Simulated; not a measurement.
# CrTa, PBE: a self-consistent calculation at fixed positions

Program: an electronic-structure code (development build), plane waves with its own PAW datasets. The system is an isolated atom, molecule or cluster in a periodic box.

## Input

Lengths are in Å, energies in eV and positions fractional. Keys for the starting density, mixing and convergence are left out.

```yaml
crystal:
  lattice:
    - [12.1874, 0.0, 0.0]
    - [0.0, 9.567244, 0.0]
    - [0.0, 0.0, 9.345791]
  atoms:
    - { symbol: Cr, position: [0.647739307, 0.483012427, 0.477778803], spin: 6.0 }
    - { symbol: Ta, position: [0.352260693, 0.516987573, 0.522221197], spin: 3.0 }
kpoints:
  mp_grid: { grid: [1, 1, 1], shift: [0.0, 0.0, 0.0] }
magnetization:
  spin_polarized: true
scf:
  occupations: { method: fermi_dirac, width: 0.0201 }
hamiltonian:
  pseudopotentials: { kind: paw }
  xc: pbe
basis:
  ecutwfc: 420
```

## Result

- Free energy: -13298.3484 eV per cell, -6649.1742 eV per atom (its zero depends on the PAW datasets)
- Energy extrapolated to zero smearing: -13298.3483 eV per cell
- Valence electrons: 27
- k-points at the start of the run: 1
- Spin: collinear
- Total spin moment of the cell: about 9.0 μB

Electrons near each atom are the smooth valence density's integral over a sphere (radii in Å: Cr 1.40, Ta 1.40). The spheres may overlap, only waves up to 11 Å⁻¹ are summed, and the values aren't ionic charges. The spin moments are the program's own, from other spheres that don't overlap.

| Atom | Electrons | Spin moment, μB |
|---|---|---|
| Cr 1 | 12.72 | 5.00 |
| Ta 2 | 10.76 | 2.72 |

Long-wave Fourier components of the smooth valence density, as its integral over the cell times exp(-iG·r), in electrons:

| h k l | d, Å | Re | Im |
|---|---|---|---|
| 1 0 0 | 12.187 | -15.6 | 0.93 |
| 0 1 0 | 9.567 | -25.1 | -0.14 |
| 0 0 1 | 9.346 | -24.9 | -0.18 |
| 1 1 0 | 7.526 | 16.6 | -1.10 |
| 1 -1 0 | 7.526 | 12.5 | -1.30 |
| 1 0 1 | 7.416 | 17.1 | -1.08 |
| 1 0 -1 | 7.416 | 11.8 | -1.34 |
| 0 1 1 | 6.685 | 22.9 | 0.40 |
| 0 1 -1 | 6.685 | 23.6 | -0.05 |
| 2 0 0 | 6.094 | -6.34 | -1.76 |
| 1 1 1 | 5.861 | -17.8 | 1.14 |
| 1 1 -1 | 5.861 | -13.1 | 1.49 |
| 1 -1 1 | 5.861 | -14.3 | 1.42 |
| 1 -1 -1 | 5.861 | -8.91 | 1.68 |

This state isn't known to be the ground state.
